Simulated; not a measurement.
# Pd2ThSi2, PBEsol with spin-orbit coupling: a self-consistent calculation at fixed positions

Program: an electronic-structure code (development build), plane waves with its own PAW datasets. The cell is a known structure type with other elements put in, then strained and with its atoms displaced. It was generated, and needn't be a real material.

## Input

Lengths are in Å, energies in eV and positions fractional. Keys for the starting density, mixing and convergence are left out.

```yaml
crystal:
  lattice:
    - [0.038497, 4.119624, -0.109894]
    - [4.211007, 0.038497, -0.014902]
    - [2.142287, 2.208369, -4.987538]
  atoms:
    - { symbol: Pd, position: [0.734781, 0.255554, 0.504777] }
    - { symbol: Pd, position: [0.245792, 0.768145, 0.504128] }
    - { symbol: Th, position: [0.981359, 0.996843, 0.007504] }
    - { symbol: Si, position: [0.381193, 0.370723, 0.245102] }
    - { symbol: Si, position: [0.626733, 0.631818, 0.743541] }
kpoints:
  mp_grid: { grid: [5, 5, 4], shift: [0.5, 0.5, 0.0] }
magnetization:
  noncollinear: true
  spin_orbit: true
scf:
  occupations: { method: fermi_dirac, width: 0.0171 }
hamiltonian:
  pseudopotentials: { kind: paw_fr }
  xc: pbesol
basis:
  ecutwfc: 420
```

## Result

- Free energy: -28192.8664 eV per cell, -5638.5733 eV per atom (its zero depends on the PAW datasets)
- Energy extrapolated to zero smearing: -28192.8652 eV per cell
- Valence electrons: 56
- k-points at the start of the run: 51
- Spin: spinor wavefunctions, with every site's spin moment under 0.01 μB

Electrons near each atom are the smooth valence density's integral over a sphere (radii in Å: Pd 1.40, Th 1.40, Si 1.40). The spheres may overlap, only waves up to 11 Å⁻¹ are summed, and the values aren't ionic charges.

| Atom | Electrons |
|---|---|
| Pd 1 | 17.70 |
| Pd 2 | 17.72 |
| Th 3 | 8.53 |
| Si 4 | 3.78 |
| Si 5 | 3.86 |

Long-wave Fourier components of the smooth valence density, as its integral over the cell times exp(-iG·r), in electrons:

| h k l | d, Å | Re | Im |
|---|---|---|---|
| 0 0 1 | 4.920 | -22.7 | 0.49 |
| 0 1 1 | 3.880 | 2.05 | -0.13 |
| 1 0 1 | 3.870 | 4.09 | 0.42 |
| 0 1 0 | 3.862 | 4.32 | 0.05 |
| 1 0 0 | 3.727 | 2.01 | 0.66 |
| 1 1 1 | 2.970 | -17.3 | 1.30 |
| 1 -1 0 | 2.916 | -17.1 | -2.80 |
| 1 0 2 | 2.634 | 3.14 | 0.11 |
| 0 1 2 | 2.595 | 4.24 | -0.24 |
| 1 1 2 | 2.592 | 23.0 | -1.31 |
| 0 1 -1 | 2.579 | 2.67 | 0.17 |
| 1 -1 1 | 2.546 | 22.4 | 2.29 |
| 1 0 -1 | 2.501 | 3.79 | 0.41 |
| 1 1 0 | 2.496 | 21.9 | 0.05 |

This state isn't known to be the ground state.
